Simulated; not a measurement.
# O2, r2SCAN: a self-consistent calculation at fixed positions

Program: an electronic-structure code (development build), plane waves with its own PAW datasets. The system is an isolated atom, molecule or cluster in a periodic box.

## Input

Lengths are in Å, energies in eV and positions fractional. Keys for the starting density, mixing and convergence are left out.

```yaml
crystal:
  lattice:
    - [12.09676, 0.0, 0.0]
    - [0.0, 9.668213, 0.0]
    - [0.0, 0.0, 10.578222]
  atoms:
    - { symbol: O, position: [0.603526, 0.17714, 0.131261] }
    - { symbol: O, position: [0.686753, 0.232225, 0.076183] }
kpoints:
  mp_grid: { grid: [1, 1, 1], shift: [0.0, 0.0, 0.0] }
magnetization:
  spin_polarized: false
scf:
  occupations: { method: gaussian, width: 0.0428 }
  lower_state_search: "off"
hamiltonian:
  pseudopotentials: { kind: paw }
  xc: r2scan
basis:
  ecutwfc: 500
```

## Result

- Free energy: -1130.1576 eV per cell, -565.0788 eV per atom (its zero depends on the PAW datasets)
- Energy extrapolated to zero smearing: -1130.1334 eV per cell
- Valence electrons: 12
- k-points at the start of the run: 1
- Spin: not polarised

Electrons near each atom are the smooth valence density's integral over a sphere (radii in Å: O 0.95). The spheres may overlap, only waves up to 11 Å⁻¹ are summed, and the values aren't ionic charges.

| Atom | Electrons |
|---|---|
| O 1 | 5.69 |
| O 2 | 5.69 |

Long-wave Fourier components of the smooth valence density, as its integral over the cell times exp(-iG·r), in electrons:

| h k l | d, Å | Re | Im |
|---|---|---|---|
| 1 0 0 | 12.097 | -6.93 | 8.95 |
| 0 0 1 | 10.578 | 9.12 | -6.95 |
| 0 1 0 | 9.668 | 3.20 | -10.9 |
| 1 0 1 | 7.963 | -0.08 | 11.3 |
| 1 0 -1 | 7.963 | -9.96 | 2.65 |
| 1 1 0 | 7.552 | 6.01 | 8.29 |
| 1 -1 0 | 7.552 | -10.5 | -4.11 |
| 0 1 1 | 7.136 | -4.03 | -10.5 |
| 0 1 -1 | 7.136 | 8.50 | -6.25 |
| 1 1 1 | 6.147 | 10.1 | 3.05 |
| 1 1 -1 | 6.147 | -0.22 | 8.98 |
| 1 -1 1 | 6.147 | -10.5 | 3.00 |
| 1 -1 -1 | 6.147 | -5.49 | -9.06 |
| 2 0 0 | 6.048 | -2.37 | -9.16 |

This state isn't known to be the ground state.
